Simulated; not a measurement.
# BCeRh3, PBE: a self-consistent calculation at fixed positions

Program: an electronic-structure code (development build), plane waves with its own PAW datasets. The cell is strained, with displaced atoms. It was generated, and needn't be a real material.

## Input

Lengths are in Å, energies in eV and positions fractional. Keys for the starting density, mixing and convergence are left out.

```yaml
crystal:
  lattice:
    - [4.324312, -0.036082, 0.083955]
    - [-0.036082, 4.261083, 0.046679]
    - [0.083955, 0.046679, 4.192546]
  atoms:
    - { symbol: B, position: [0.494829, 0.491272, 0.452513] }
    - { symbol: Ce, position: [0.001902, 0.942674, 0.027592], spin: 1.0 }
    - { symbol: Rh, position: [0.007567, 0.425465, 0.522106], spin: 1.0 }
    - { symbol: Rh, position: [0.473104, 0.99326, 0.488747], spin: 1.0 }
    - { symbol: Rh, position: [0.496684, 0.516622, 0.010215], spin: 1.0 }
kpoints:
  mp_grid: { grid: [4, 4, 4], shift: [0.0, 0.5, 0.5] }
magnetization:
  spin_polarized: true
scf:
  occupations: { method: gaussian, width: 0.1432 }
hamiltonian:
  pseudopotentials: { kind: paw }
  xc: pbe
basis:
  ecutwfc: 420
```

## Result

- Free energy: -25943.2948 eV per cell, -5188.6590 eV per atom (its zero depends on the PAW datasets)
- Energy extrapolated to zero smearing: -25943.2822 eV per cell
- Valence electrons: 66
- k-points at the start of the run: 32
- Spin: collinear
- Total spin moment of the cell: about 0.1 μB

Electrons near each atom are the smooth valence density's integral over a sphere (radii in Å: B 1.15, Ce 1.40, Rh 1.40). The spheres may overlap, only waves up to 11 Å⁻¹ are summed, and the values aren't ionic charges. The spin moments are the program's own, from other spheres that don't overlap.

| Atom | Electrons | Spin moment, μB |
|---|---|---|
| B 1 | 3.42 | 0.00 |
| Ce 2 | 9.45 | 0.06 |
| Rh 3 | 16.39 | -0.01 |
| Rh 4 | 16.45 | -0.01 |
| Rh 5 | 16.57 | 0.00 |

Long-wave Fourier components of the smooth valence density, as its integral over the cell times exp(-iG·r), in electrons:

| h k l | d, Å | Re | Im |
|---|---|---|---|
| 1 0 0 | 4.321 | -8.01 | -3.36 |
| 0 1 0 | 4.260 | -7.13 | -1.64 |
| 0 0 1 | 4.189 | -8.05 | -1.81 |
| 1 0 1 | 3.069 | -5.12 | 4.74 |
| 1 -1 0 | 3.061 | -3.74 | 3.64 |
| 0 1 1 | 3.021 | -5.37 | 5.48 |
| 1 1 0 | 3.007 | -4.00 | -5.89 |
| 0 1 -1 | 2.954 | -7.41 | 8.66 |
| 1 0 -1 | 2.950 | -4.97 | -0.52 |
| 1 1 1 | 2.495 | 28.1 | 3.75 |
| 1 -1 1 | 2.485 | 26.3 | -5.02 |
| 1 -1 -1 | 2.457 | 27.6 | -1.33 |
| 1 1 -1 | 2.394 | 25.7 | 7.12 |
| 2 0 0 | 2.161 | 24.6 | 2.05 |

This state isn't known to be the ground state. An open f shell has many self-consistent states, and a run often ends in a higher one.
